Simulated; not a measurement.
# Ba4Mg2As4, PBE: a self-consistent calculation at fixed positions

Program: an electronic-structure code (development build), plane waves with its own PAW datasets. The cell is a known structure type with other elements put in, then strained and with its atoms displaced. It was generated, and needn't be a real material.

## Input

Lengths are in Å, energies in eV and positions fractional. Keys for the starting density, mixing and convergence are left out.

```yaml
crystal:
  lattice:
    - [4.413551, -0.037493, -0.063402]
    - [2.277826, -8.535741, -0.05032]
    - [0.111177, -0.017229, -7.738085]
  atoms:
    - { symbol: Ba, position: [0.281126, 0.407526, 0.398583], spin: 0.1 }
    - { symbol: Ba, position: [0.697077, 0.596696, 0.892846], spin: 0.1 }
    - { symbol: Ba, position: [0.466272, 0.079135, 0.727125], spin: 0.1 }
    - { symbol: Ba, position: [0.53855, 0.920254, 0.234016], spin: 0.1 }
    - { symbol: Mg, position: [0.102257, 0.806437, 0.579371], spin: 0.1 }
    - { symbol: Mg, position: [0.922267, 0.19206, 0.077469], spin: 0.1 }
    - { symbol: As, position: [0.061106, 0.882963, 0.923503], spin: 0.1 }
    - { symbol: As, position: [0.940946, 0.117929, 0.427593], spin: 0.1 }
    - { symbol: As, position: [0.320155, 0.33879, 0.003798], spin: 0.1 }
    - { symbol: As, position: [0.672898, 0.662608, 0.500341], spin: 0.1 }
kpoints:
  mp_grid: { grid: [4, 2, 3], shift: [0.0, 0.5, 0.5] }
magnetization:
  spin_polarized: true
scf:
  occupations: { method: fermi_dirac, width: 0.0565 }
hamiltonian:
  pseudopotentials: { kind: paw }
  xc: pbe
basis:
  ecutwfc: 420
total_charge: 1.0
```

## Result

- Free energy: -47088.3194 eV per cell, -4708.8319 eV per atom (its zero depends on the PAW datasets)
- Energy extrapolated to zero smearing: -47088.2802 eV per cell
- Valence electrons: 119
- k-points at the start of the run: 12
- Spin: collinear, with every site's spin moment under 0.01 μB

Electrons near each atom are the smooth valence density's integral over a sphere (radii in Å: Ba 1.40, Mg 1.40, As 1.40). The spheres may overlap, only waves up to 11 Å⁻¹ are summed, and the values aren't ionic charges.

| Atom | Electrons |
|---|---|
| Ba 1 | 7.39 |
| Ba 2 | 7.39 |
| Ba 3 | 7.44 |
| Ba 4 | 7.44 |
| Mg 5 | 9.02 |
| Mg 6 | 9.00 |
| As 7 | 14.08 |
| As 8 | 14.09 |
| As 9 | 14.15 |
| As 10 | 14.18 |

Long-wave Fourier components of the smooth valence density, as its integral over the cell times exp(-iG·r), in electrons:

| h k l | d, Å | Re | Im |
|---|---|---|---|
| 0 1 0 | 8.516 | 13.6 | 0.25 |
| 0 0 1 | 7.736 | -0.65 | 0.31 |
| 0 1 1 | 5.738 | -14.5 | -13.8 |
| 0 1 -1 | 5.715 | 14.2 | -14.4 |
| 1 1 0 | 4.288 | 8.36 | -1.45 |
| 0 2 0 | 4.258 | -10.6 | -0.13 |
| 1 0 0 | 4.253 | 11.6 | -1.46 |
| 0 0 2 | 3.868 | 39.0 | 12.5 |
| 1 1 1 | 3.797 | -5.10 | 12.4 |
| 1 0 1 | 3.770 | 4.54 | -13.8 |
| 0 2 1 | 3.737 | -1.44 | 26.1 |
| 0 2 -1 | 3.724 | 1.47 | 26.1 |
| 1 1 -1 | 3.705 | 4.42 | 10.1 |
| 1 0 -1 | 3.686 | -3.32 | -13.1 |

This state isn't known to be the ground state.
